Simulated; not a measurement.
# Th2Si2O8, a composed functional: a self-consistent calculation at fixed positions

Program: an electronic-structure code (development build), plane waves with its own PAW datasets. The cell is a known structure type with other elements put in, at an estimated volume. It was generated, and needn't be a real material.

## Input

Lengths are in Å, energies in eV and positions fractional. Keys for the starting density, mixing and convergence are left out.

```yaml
crystal:
  lattice:
    - [-3.484704, 3.484704, 3.161657]
    - [3.484704, -3.484704, 3.161657]
    - [3.484704, 3.484704, -3.161657]
  atoms:
    - { symbol: Th, position: [0.875, 0.125, 0.75] }
    - { symbol: Th, position: [0.125, 0.875, 0.25] }
    - { symbol: Si, position: [0.375, 0.625, 0.75] }
    - { symbol: Si, position: [0.625, 0.375, 0.25] }
    - { symbol: O, position: [0.2603, 0.1948, 0.0655] }
    - { symbol: O, position: [0.1948, 0.6293, 0.9345] }
    - { symbol: O, position: [0.6293, 0.1948, 0.4345] }
    - { symbol: O, position: [0.1948, 0.2603, 0.5655] }
    - { symbol: O, position: [0.7397, 0.8052, 0.9345] }
    - { symbol: O, position: [0.8052, 0.7397, 0.4345] }
    - { symbol: O, position: [0.3707, 0.8052, 0.5655] }
    - { symbol: O, position: [0.8052, 0.3707, 0.0655] }
kpoints:
  mp_grid: { grid: [4, 4, 4], shift: [0.0, 0.0, 0.0] }
magnetization:
  spin_polarized: false
scf:
  occupations: { method: fermi_dirac, width: 0.0158 }
  lower_state_search: "off"
hamiltonian:
  pseudopotentials: { kind: paw }
  xc: { exchange: r2scan, correlation: pbe }
basis:
  ecutwfc: 500
```

## Result

- Free energy: -32332.9570 eV per cell, -2694.4131 eV per atom (its zero depends on the PAW datasets)
- Energy extrapolated to zero smearing: -32332.9570 eV per cell
- Valence electrons: 80
- k-points at the start of the run: 13
- Spin: not polarised

Electrons near each atom are the smooth valence density's integral over a sphere (radii in Å: Th 1.40, Si 1.40, O 0.95). The spheres may overlap, only waves up to 11 Å⁻¹ are summed, and the values aren't ionic charges.

| Atom | Electrons |
|---|---|
| Th 1 | 8.77 |
| Th 2 | 8.77 |
| Si 3 | 5.82 |
| Si 4 | 5.82 |
| O 5 | 5.90 |
| O 6 | 5.90 |
| O 7 | 5.90 |
| O 8 | 5.90 |
| O 9 | 5.90 |
| O 10 | 5.90 |
| O 11 | 5.90 |
| O 12 | 5.90 |

Long-wave Fourier components of the smooth valence density, as its integral over the cell times exp(-iG·r), in electrons:

| h k l | d, Å | Re | Im |
|---|---|---|---|
| 0 1 0 | 4.683 | 6.42 | 0.00 |
| 0 1 -1 | 4.683 | -6.42 | 0.00 |
| 1 0 0 | 4.683 | 6.42 | 0.00 |
| 1 0 -1 | 4.683 | 6.42 | 0.00 |
| 1 -1 1 | 3.485 | -18.9 | 0.00 |
| 1 -1 -1 | 3.485 | 18.9 | 0.00 |
| 0 1 1 | 2.796 | -6.77 | 0.00 |
| 0 1 -2 | 2.796 | 6.77 | 0.00 |
| 1 0 1 | 2.796 | 6.77 | 0.00 |
| 1 0 -2 | 2.796 | 6.77 | 0.00 |
| 1 -2 0 | 2.796 | 6.77 | 0.00 |
| 1 -2 1 | 2.796 | 6.77 | 0.00 |
| 2 -1 0 | 2.796 | 6.77 | 0.00 |
| 2 -1 -1 | 2.796 | -6.77 | 0.00 |

This state isn't known to be the ground state.
